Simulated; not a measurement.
# F11NaZr2Ag, PBE: a self-consistent calculation at fixed positions

Program: an electronic-structure code (development build), plane waves with its own PAW datasets. The cell is disordered. It was generated, and needn't be a real material.

## Input

Lengths are in Å, energies in eV and positions fractional. Keys for the starting density, mixing and convergence are left out.

```yaml
crystal:
  lattice:
    - [5.72596, 0.292903, -0.26089]
    - [-0.215736, 6.956657, 0.353237]
    - [-0.838316, 1.185635, 6.042655]
  atoms:
    - { symbol: F, position: [0.42529, 0.225111, 0.450339] }
    - { symbol: F, position: [0.757903, 0.914383, 0.682567] }
    - { symbol: F, position: [0.476522, 0.903901, 0.266044] }
    - { symbol: F, position: [0.786615, 0.776056, 0.356962] }
    - { symbol: Na, position: [0.27929, 0.021563, 0.826032] }
    - { symbol: F, position: [0.627071, 0.272929, 0.807671] }
    - { symbol: F, position: [0.156054, 0.352083, 0.943543] }
    - { symbol: F, position: [0.629097, 0.142389, 0.273003] }
    - { symbol: Zr, position: [0.779997, 0.510911, 0.091033] }
    - { symbol: Zr, position: [0.334965, 0.610226, 0.594504] }
    - { symbol: F, position: [0.05656, 0.321195, 0.494559] }
    - { symbol: F, position: [0.13737, 0.751492, 0.150963] }
    - { symbol: F, position: [0.738667, 0.298746, 0.532667] }
    - { symbol: F, position: [0.296551, 0.567412, 0.041587] }
    - { symbol: Ag, position: [0.065531, 0.055667, 0.28358] }
kpoints:
  mp_grid: { grid: [3, 3, 3], shift: [0.5, 0.0, 0.0] }
magnetization:
  spin_polarized: false
scf:
  occupations: { method: fermi_dirac }
  lower_state_search: "off"
hamiltonian:
  pseudopotentials: { kind: paw }
  xc: pbe
basis:
  ecutwfc: 420
```

## Result

- Free energy: -26319.6412 eV per cell, -1754.6427 eV per atom (its zero depends on the PAW datasets)
- Energy extrapolated to zero smearing: -26319.4521 eV per cell
- Valence electrons: 129
- k-points at the start of the run: 14
- Spin: not polarised

Electrons near each atom are the smooth valence density's integral over a sphere (radii in Å: F 0.96, Na 1.40, Zr 1.40, Ag 1.40). The spheres may overlap, only waves up to 11 Å⁻¹ are summed, and the values aren't ionic charges.

| Atom | Electrons |
|---|---|
| F 1 | 6.51 |
| F 2 | 6.52 |
| F 3 | 6.55 |
| F 4 | 6.55 |
| Na 5 | 8.12 |
| F 6 | 6.54 |
| F 7 | 6.60 |
| F 8 | 6.51 |
| Zr 9 | 9.26 |
| Zr 10 | 9.31 |
| F 11 | 6.56 |
| F 12 | 6.60 |
| F 13 | 6.49 |
| F 14 | 6.58 |
| Ag 15 | 17.70 |

Long-wave Fourier components of the smooth valence density, as its integral over the cell times exp(-iG·r), in electrons:

| h k l | d, Å | Re | Im |
|---|---|---|---|
| 0 1 0 | 6.746 | 8.93 | -13.2 |
| 0 0 1 | 5.930 | -8.68 | -20.9 |
| 1 0 0 | 5.646 | 2.94 | -7.18 |
| 0 1 1 | 5.138 | -5.04 | -4.86 |
| 1 0 -1 | 4.512 | 2.41 | 2.94 |
| 1 1 0 | 4.467 | 7.29 | -0.63 |
| 1 -1 0 | 4.204 | -0.84 | -0.32 |
| 1 -1 -1 | 4.022 | 0.36 | -3.06 |
| 0 1 -1 | 3.986 | -16.9 | 20.8 |
| 1 0 1 | 3.767 | 3.36 | -22.3 |
| 1 1 1 | 3.611 | -7.51 | -5.69 |
| 1 1 -1 | 3.527 | 6.71 | -1.27 |
| 0 2 0 | 3.373 | -0.21 | -1.97 |
| 0 2 1 | 3.310 | 4.76 | -3.85 |

This state isn't known to be the ground state.
